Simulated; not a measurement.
# Mg6Sn4, r2SCAN: a self-consistent calculation at fixed positions

Program: an electronic-structure code (development build), plane waves with its own PAW datasets. The cell is a known structure type with other elements put in, then strained and with its atoms displaced. It was generated, and needn't be a real material.

## Input

Lengths are in Å, energies in eV and positions fractional. Keys for the starting density, mixing and convergence are left out.

```yaml
crystal:
  lattice:
    - [6.358346, -0.259986, 0.006984]
    - [-0.259986, 6.237238, 0.107125]
    - [0.006984, 0.107125, 6.114231]
  atoms:
    - { symbol: Mg, position: [0.994763, 0.483096, 0.493196] }
    - { symbol: Mg, position: [0.006786, 0.500064, 0.001217] }
    - { symbol: Mg, position: [0.507026, 0.988997, 0.499873] }
    - { symbol: Mg, position: [0.004487, 0.996947, 0.506495] }
    - { symbol: Mg, position: [0.508476, 0.993134, 0.001236] }
    - { symbol: Mg, position: [0.487199, 0.50248, 0.9977] }
    - { symbol: Sn, position: [0.231876, 0.247228, 0.242818] }
    - { symbol: Sn, position: [0.236772, 0.742346, 0.734711] }
    - { symbol: Sn, position: [0.753755, 0.753955, 0.255541] }
    - { symbol: Sn, position: [0.75979, 0.255487, 0.745134] }
kpoints:
  mp_grid: { grid: [3, 3, 3], shift: [0.5, 0.0, 0.0] }
magnetization:
  spin_polarized: false
scf:
  occupations: { method: fermi_dirac }
  lower_state_search: "off"
hamiltonian:
  pseudopotentials: { kind: paw }
  xc: r2scan
basis:
  ecutwfc: 500
```

## Result

- Free energy: -35710.5596 eV per cell, -3571.0560 eV per atom (its zero depends on the PAW datasets)
- Energy extrapolated to zero smearing: -35710.5088 eV per cell
- Valence electrons: 116
- k-points at the start of the run: 14
- Spin: not polarised

Electrons near each atom are the smooth valence density's integral over a sphere (radii in Å: Mg 1.40, Sn 1.40). The spheres may overlap, only waves up to 11 Å⁻¹ are summed, and the values aren't ionic charges.

| Atom | Electrons |
|---|---|
| Mg 1 | 9.25 |
| Mg 2 | 9.18 |
| Mg 3 | 9.10 |
| Mg 4 | 9.20 |
| Mg 5 | 9.07 |
| Mg 6 | 9.06 |
| Sn 7 | 12.53 |
| Sn 8 | 12.62 |
| Sn 9 | 12.49 |
| Sn 10 | 12.57 |

Long-wave Fourier components of the smooth valence density, as its integral over the cell times exp(-iG·r), in electrons:

| h k l | d, Å | Re | Im |
|---|---|---|---|
| 1 0 0 | 6.342 | 3.50 | -0.13 |
| 0 1 0 | 6.219 | -0.48 | 0.36 |
| 0 0 1 | 6.112 | -1.41 | 0.01 |
| 1 -1 0 | 4.636 | -16.7 | 4.11 |
| 0 1 1 | 4.437 | -16.4 | -1.70 |
| 1 0 1 | 4.410 | -16.4 | -1.19 |
| 1 0 -1 | 4.391 | -16.4 | -1.07 |
| 0 1 -1 | 4.285 | -16.2 | -0.15 |
| 1 1 0 | 4.268 | -16.1 | -0.95 |
| 1 -1 -1 | 3.734 | 0.19 | 38.7 |
| 1 -1 1 | 3.653 | 2.30 | -36.5 |
| 1 1 1 | 3.544 | -2.51 | 40.0 |
| 1 1 -1 | 3.456 | -0.23 | -35.2 |
| 2 0 0 | 3.171 | 9.37 | -2.71 |

This state isn't known to be the ground state.
